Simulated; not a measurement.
# Dy2As4Tl2, r2SCAN: a self-consistent calculation at fixed positions

Program: an electronic-structure code (development build), plane waves with its own PAW datasets. The cell is a known structure type with other elements put in, at an estimated volume. It was generated, and needn't be a real material.

## Input

Lengths are in Å, energies in eV and positions fractional. Keys for the starting density, mixing and convergence are left out.

```yaml
crystal:
  lattice:
    - [4.151827, 0.0, 0.0]
    - [0.0, 4.151827, 0.0]
    - [0.0, 0.0, 10.551491]
  atoms:
    - { symbol: Dy, position: [0.25, 0.25, 0.23757] }
    - { symbol: Dy, position: [0.75, 0.75, 0.76243] }
    - { symbol: As, position: [0.75, 0.25, 0.0] }
    - { symbol: As, position: [0.25, 0.75, 0.0] }
    - { symbol: As, position: [0.75, 0.75, 0.33914] }
    - { symbol: As, position: [0.25, 0.25, 0.66086] }
    - { symbol: Tl, position: [0.75, 0.25, 0.5] }
    - { symbol: Tl, position: [0.25, 0.75, 0.5] }
kpoints:
  mp_grid: { grid: [4, 4, 2], shift: [0.5, 0.5, 0.5] }
magnetization:
  spin_polarized: false
scf:
  occupations: { method: fermi_dirac, width: 0.0129 }
  lower_state_search: standard
hamiltonian:
  pseudopotentials: { kind: paw }
  xc: r2scan
basis:
  ecutwfc: 500
```

## Result

- Free energy: -63602.9416 eV per cell, -7950.3677 eV per atom (its zero depends on the PAW datasets)
- Energy extrapolated to zero smearing: -63602.9301 eV per cell
- Valence electrons: 126
- k-points at the start of the run: 16 (the crystal's symmetry wasn't imposed)
- Spin: not polarised

Electrons near each atom are the smooth valence density's integral over a sphere (radii in Å: Dy 1.40, As 1.40, Tl 1.40). The spheres may overlap, only waves up to 11 Å⁻¹ are summed, and the values aren't ionic charges.

| Atom | Electrons |
|---|---|
| Dy 1 | 17.80 |
| Dy 2 | 17.80 |
| As 3 | 13.84 |
| As 4 | 13.84 |
| As 5 | 14.30 |
| As 6 | 14.30 |
| Tl 7 | 11.70 |
| Tl 8 | 11.70 |

Long-wave Fourier components of the smooth valence density, as its integral over the cell times exp(-iG·r), in electrons:

| h k l | d, Å | Re | Im |
|---|---|---|---|
| 0 0 1 | 10.552 | -7.84 | 0.00 |
| 0 0 2 | 5.276 | 2.26 | 0.00 |
| 0 1 1 | 3.864 | -9.53 | 0.00 |
| 0 1 -1 | 3.864 | 9.53 | 0.00 |
| 1 0 1 | 3.864 | -9.49 | 0.00 |
| 1 0 -1 | 3.864 | 9.49 | 0.00 |
| 0 0 3 | 3.517 | 21.4 | 0.00 |
| 0 1 2 | 3.263 | -23.3 | 0.00 |
| 0 1 -2 | 3.263 | 23.3 | 0.00 |
| 1 0 2 | 3.263 | -23.3 | 0.00 |
| 1 0 -2 | 3.263 | 23.3 | 0.00 |
| 1 1 0 | 2.936 | -11.3 | 0.00 |
| 1 -1 0 | 2.936 | 11.3 | 0.00 |
| 1 1 1 | 2.828 | 14.7 | 0.00 |

This state isn't known to be the ground state.
